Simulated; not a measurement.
# Nb2Ir6, revPBE: a self-consistent calculation at fixed positions

Program: an electronic-structure code (development build), plane waves with its own PAW datasets. The cell is a known structure type with other elements put in, at an estimated volume. It was generated, and needn't be a real material.

## Input

Lengths are in Å, energies in eV and positions fractional. Keys for the starting density, mixing and convergence are left out.

```yaml
crystal:
  lattice:
    - [5.438183, 0.0, 0.0]
    - [0.0, 4.52295, 0.0]
    - [0.0, 0.0, 4.831575]
  atoms:
    - { symbol: Nb, position: [0.0, 0.0, 0.667] }
    - { symbol: Nb, position: [0.5, 0.5, 0.333] }
    - { symbol: Ir, position: [0.0, 0.5, 0.333] }
    - { symbol: Ir, position: [0.5, 0.0, 0.667] }
    - { symbol: Ir, position: [0.25, 0.0, 0.167] }
    - { symbol: Ir, position: [0.75, 0.0, 0.167] }
    - { symbol: Ir, position: [0.75, 0.5, 0.833] }
    - { symbol: Ir, position: [0.25, 0.5, 0.833] }
kpoints:
  mp_grid: { grid: [4, 4, 4], shift: [0.5, 0.0, 0.0] }
magnetization:
  spin_polarized: false
scf:
  occupations: { method: fermi_dirac }
  lower_state_search: "off"
hamiltonian:
  pseudopotentials: { kind: paw }
  xc: revpbe
basis:
  ecutwfc: 420
```

## Result

- Free energy: -80787.7401 eV per cell, -10098.4675 eV per atom (its zero depends on the PAW datasets)
- Energy extrapolated to zero smearing: -80787.6497 eV per cell
- Valence electrons: 128
- k-points at the start of the run: 18
- Spin: not polarised

Electrons near each atom are the smooth valence density's integral over a sphere (radii in Å: Nb 1.40, Ir 1.40). The spheres may overlap, only waves up to 11 Å⁻¹ are summed, and the values aren't ionic charges.

| Atom | Electrons |
|---|---|
| Nb 1 | 11.63 |
| Nb 2 | 11.63 |
| Ir 3 | 16.17 |
| Ir 4 | 16.17 |
| Ir 5 | 16.20 |
| Ir 6 | 16.20 |
| Ir 7 | 16.20 |
| Ir 8 | 16.20 |

Long-wave Fourier components of the smooth valence density, as its integral over the cell times exp(-iG·r), in electrons:

| h k l | d, Å | Re | Im |
|---|---|---|---|
| 0 0 1 | 4.832 | 3.75 | 0.00 |
| 1 0 1 | 3.612 | 0.00 | -5.98 |
| 1 0 -1 | 3.612 | 0.00 | 5.98 |
| 1 1 0 | 3.477 | -6.82 | 0.00 |
| 1 -1 0 | 3.477 | -6.82 | 0.00 |
| 0 1 1 | 3.302 | 0.00 | -5.85 |
| 0 1 -1 | 3.302 | 0.00 | 5.85 |
| 1 1 1 | 2.822 | 3.05 | 0.00 |
| 1 1 -1 | 2.822 | 3.05 | 0.00 |
| 1 -1 1 | 2.822 | 3.05 | 0.00 |
| 1 -1 -1 | 2.822 | 3.05 | 0.00 |
| 2 0 0 | 2.719 | -5.81 | 0.00 |
| 0 0 2 | 2.416 | -28.3 | 0.00 |
| 2 0 1 | 2.370 | -27.2 | 0.00 |

This state isn't known to be the ground state.
